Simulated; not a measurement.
# P2Li6, Hartree-Fock: a self-consistent calculation at fixed positions

Program: an electronic-structure code (development build), plane waves with its own PAW datasets. The cell is strained, with displaced atoms. It was generated, and needn't be a real material.

## Input

Lengths are in Å, energies in eV and positions fractional. Keys for the starting density, mixing and convergence are left out.

```yaml
crystal:
  lattice:
    - [2.110986, 3.677665, 0.001018]
    - [-2.116638, 3.680929, 0.030095]
    - [-0.051682, 0.031928, 7.581873]
  atoms:
    - { symbol: P, position: [0.325181, 0.299533, 0.225415] }
    - { symbol: P, position: [0.653314, 0.703172, 0.772956] }
    - { symbol: Li, position: [0.034344, 0.967839, 0.278521] }
    - { symbol: Li, position: [0.009117, 0.019908, 0.768205] }
    - { symbol: Li, position: [0.342928, 0.320232, 0.574835] }
    - { symbol: Li, position: [0.712423, 0.656473, 0.071279] }
    - { symbol: Li, position: [0.319652, 0.355397, 0.891959] }
    - { symbol: Li, position: [0.657406, 0.677307, 0.408312] }
kpoints:
  mp_grid: { grid: [3, 3, 2], shift: [0, 0, 0] }
magnetization:
  spin_polarized: false
scf:
  occupations: { method: fermi_dirac, width: 0.0191 }
hamiltonian:
  pseudopotentials: { kind: paw }
  xc: hf
basis:
  ecutwfc: 420
```

## Result

The hybrid ran on the mesh above. Its free energy and density were then corrected to a 5×5×3 mesh, by adding the change that a PBE run showed between the two meshes.

- Free energy: -2709.4091 eV per cell, -338.6761 eV per atom (its zero depends on the PAW datasets)
- Valence electrons: 28
- k-points at the start of the run: 10
- Spin: not polarised

Electrons near each atom are the smooth valence density's integral over a sphere (radii in Å: P 1.39, Li 1.40). The spheres may overlap, only waves up to 11 Å⁻¹ are summed, and the values aren't ionic charges.

| Atom | Electrons |
|---|---|
| P 1 | 4.58 |
| P 2 | 4.63 |
| Li 3 | 2.94 |
| Li 4 | 2.96 |
| Li 5 | 2.65 |
| Li 6 | 2.93 |
| Li 7 | 2.89 |
| Li 8 | 2.67 |

Long-wave Fourier components of the smooth valence density, as its integral over the cell times exp(-iG·r), in electrons:

| h k l | d, Å | Re | Im |
|---|---|---|---|
| 0 0 1 | 7.581 | 1.08 | 0.28 |
| 0 0 2 | 3.791 | -5.85 | 1.82 |
| 1 1 0 | 3.679 | -4.13 | -0.34 |
| 0 1 0 | 3.668 | -1.82 | 0.25 |
| 1 0 0 | 3.663 | -2.42 | -0.61 |
| 0 1 1 | 3.323 | -1.11 | 0.16 |
| 1 1 1 | 3.321 | -0.36 | 0.22 |
| 1 0 -1 | 3.308 | 1.01 | 0.90 |
| 1 1 -1 | 3.299 | -1.01 | -0.35 |
| 1 0 1 | 3.288 | -0.25 | 0.00 |
| 0 1 -1 | 3.281 | -0.50 | 0.39 |
| 0 1 2 | 2.657 | -5.19 | 0.77 |
| 1 1 2 | 2.651 | -2.87 | 1.34 |
| 1 0 -2 | 2.644 | -3.38 | 0.56 |

This state isn't known to be the ground state.
